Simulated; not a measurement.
# Pt6Nb2, a composed functional: a self-consistent calculation at fixed positions

Program: an electronic-structure code (development build), plane waves with its own PAW datasets. The cell is a slab in vacuum. It was generated, and needn't be a real material.

## Input

Lengths are in Å, energies in eV and positions fractional. Keys for the starting density, mixing and convergence are left out.

```yaml
crystal:
  lattice:
    - [4.524848, 0.0, 0.0]
    - [-0.006029, 4.815929, 0.0]
    - [0.0, 0.0, 21.33275149]
  atoms:
    - { symbol: Pt, position: [0.510979, 0.350034, 0.39844837] }
    - { symbol: Pt, position: [0.979963, 0.624752, 0.52571953] }
    - { symbol: Pt, position: [0.033947, 0.146933, 0.46894655] }
    - { symbol: Pt, position: [0.020489, 0.217588, 0.58656979] }
    - { symbol: Pt, position: [0.484789, 0.829658, 0.60155163] }
    - { symbol: Pt, position: [0.458682, 0.862974, 0.44935652] }
    - { symbol: Nb, position: [0.019785, 0.719445, 0.40836486] }
    - { symbol: Nb, position: [0.519982, 0.359421, 0.53239935] }
kpoints:
  mp_grid: { grid: [4, 4, 1], shift: [0.5, 0.5, 0.0] }
magnetization:
  spin_polarized: false
scf:
  occupations: { method: fermi_dirac }
  lower_state_search: "off"
hamiltonian:
  pseudopotentials: { kind: paw }
  xc: { exchange: r2scan, correlation: pbesol }
efield:
  axis: 3
  dipole_correction: true
  amplitude: 0.111
basis:
  ecutwfc: 500
```

## Result

- Free energy: -84439.0628 eV per cell, -10554.8828 eV per atom (its zero depends on the PAW datasets)
- Energy extrapolated to zero smearing: -84438.9596 eV per cell
- Valence electrons: 134
- k-points at the start of the run: 8
- Spin: not polarised

Electrons near each atom are the smooth valence density's integral over a sphere (radii in Å: Pt 1.40, Nb 1.40). The spheres may overlap, only waves up to 11 Å⁻¹ are summed, and the values aren't ionic charges.

| Atom | Electrons |
|---|---|
| Pt 1 | 17.01 |
| Pt 2 | 17.45 |
| Pt 3 | 17.52 |
| Pt 4 | 17.23 |
| Pt 5 | 16.82 |
| Pt 6 | 17.51 |
| Nb 7 | 11.62 |
| Nb 8 | 11.44 |

Long-wave Fourier components of the smooth valence density, as the integral over the cell of the density times exp(-iG·r), in electrons:

| h k l | d, Å | Re | Im |
|---|---|---|---|
| 0 0 1 | 21.333 | -119 | -1.32 |
| 0 0 2 | 10.666 | 80.3 | 2.41 |
| 0 0 3 | 7.111 | -33.1 | -3.23 |
| 0 0 4 | 5.333 | -6.33 | 3.87 |
| 0 1 0 | 4.816 | 1.22 | -1.64 |
| 0 1 1 | 4.698 | -2.23 | 5.77 |
| 0 1 -1 | 4.698 | 0.07 | -2.66 |
| 1 0 0 | 4.525 | -0.17 | -7.08 |
| 1 0 1 | 4.426 | -2.91 | 10.7 |
| 1 0 -1 | 4.426 | -1.82 | 1.89 |
| 0 1 2 | 4.389 | 1.18 | -5.67 |
| 0 1 -2 | 4.389 | -0.03 | 3.07 |
| 0 0 5 | 4.267 | 27.5 | -4.34 |
| 1 0 2 | 4.165 | 10.0 | -12.0 |

This state isn't known to be the ground state.
